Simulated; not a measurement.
# Ga3Br3La3, r2SCAN: a self-consistent calculation at fixed positions

Program: an electronic-structure code (development build), plane waves with its own PAW datasets. The cell is a known structure type with other elements put in, at an estimated volume. It was generated, and needn't be a real material.

## Input

Lengths are in Å, energies in eV and positions fractional. Keys for the starting density, mixing and convergence are left out.

```yaml
crystal:
  lattice:
    - [8.153057, 0.0, 0.0]
    - [-4.076529, 7.06076, 0.0]
    - [0.0, 0.0, 4.929157]
  atoms:
    - { symbol: Ga, position: [0.3333, 0.6667, 0.5] }
    - { symbol: Ga, position: [0.6667, 0.3333, 0.5] }
    - { symbol: Ga, position: [0.0, 0.0, 0.0] }
    - { symbol: Br, position: [0.2415, 0.0, 0.5] }
    - { symbol: Br, position: [0.7585, 0.7585, 0.5] }
    - { symbol: Br, position: [0.0, 0.2415, 0.5] }
    - { symbol: La, position: [0.57829, 0.0, 0.0] }
    - { symbol: La, position: [0.42171, 0.42171, 0.0] }
    - { symbol: La, position: [0.0, 0.57829, 0.0] }
kpoints:
  mp_grid: { grid: [3, 3, 4], shift: [0.0, 0.0, 0.0] }
magnetization:
  spin_polarized: false
scf:
  occupations: { method: fermi_dirac, width: 0.1464 }
  lower_state_search: "off"
hamiltonian:
  pseudopotentials: { kind: paw }
  xc: r2scan
basis:
  ecutwfc: 500
```

## Result

- Free energy: -38548.0094 eV per cell, -4283.1122 eV per atom (its zero depends on the PAW datasets)
- Energy extrapolated to zero smearing: -38547.6710 eV per cell
- Valence electrons: 93
- k-points at the start of the run: 12
- Spin: not polarised

Electrons near each atom are the smooth valence density's integral over a sphere (radii in Å: Ga 1.40, Br 1.40, La 1.40). The spheres may overlap, only waves up to 11 Å⁻¹ are summed, and the values aren't ionic charges.

| Atom | Electrons |
|---|---|
| Ga 1 | 11.79 |
| Ga 2 | 11.79 |
| Ga 3 | 11.72 |
| Br 4 | 6.06 |
| Br 5 | 6.06 |
| Br 6 | 6.06 |
| La 7 | 8.07 |
| La 8 | 8.07 |
| La 9 | 8.07 |

Long-wave Fourier components of the smooth valence density, as its integral over the cell times exp(-iG·r), in electrons:

| h k l | d, Å | Re | Im |
|---|---|---|---|
| 0 1 0 | 7.061 | -0.14 | 0.00 |
| 1 0 0 | 7.061 | -0.14 | 0.00 |
| 1 -1 0 | 7.061 | -0.16 | 0.00 |
| 0 0 1 | 4.929 | -5.12 | 0.00 |
| 1 1 0 | 4.077 | 20.6 | 2.35 |
| 1 -2 0 | 4.077 | 20.6 | 2.35 |
| 2 -1 0 | 4.077 | 20.6 | -2.35 |
| 0 1 1 | 4.042 | 11.5 | 0.00 |
| 0 1 -1 | 4.042 | 11.5 | 0.00 |
| 1 0 1 | 4.042 | 11.5 | 0.00 |
| 1 0 -1 | 4.042 | 11.5 | 0.00 |
| 1 -1 1 | 4.042 | 11.5 | 0.00 |
| 1 -1 -1 | 4.042 | 11.5 | 0.00 |
| 0 2 0 | 3.530 | 6.71 | 0.00 |

This state isn't known to be the ground state.
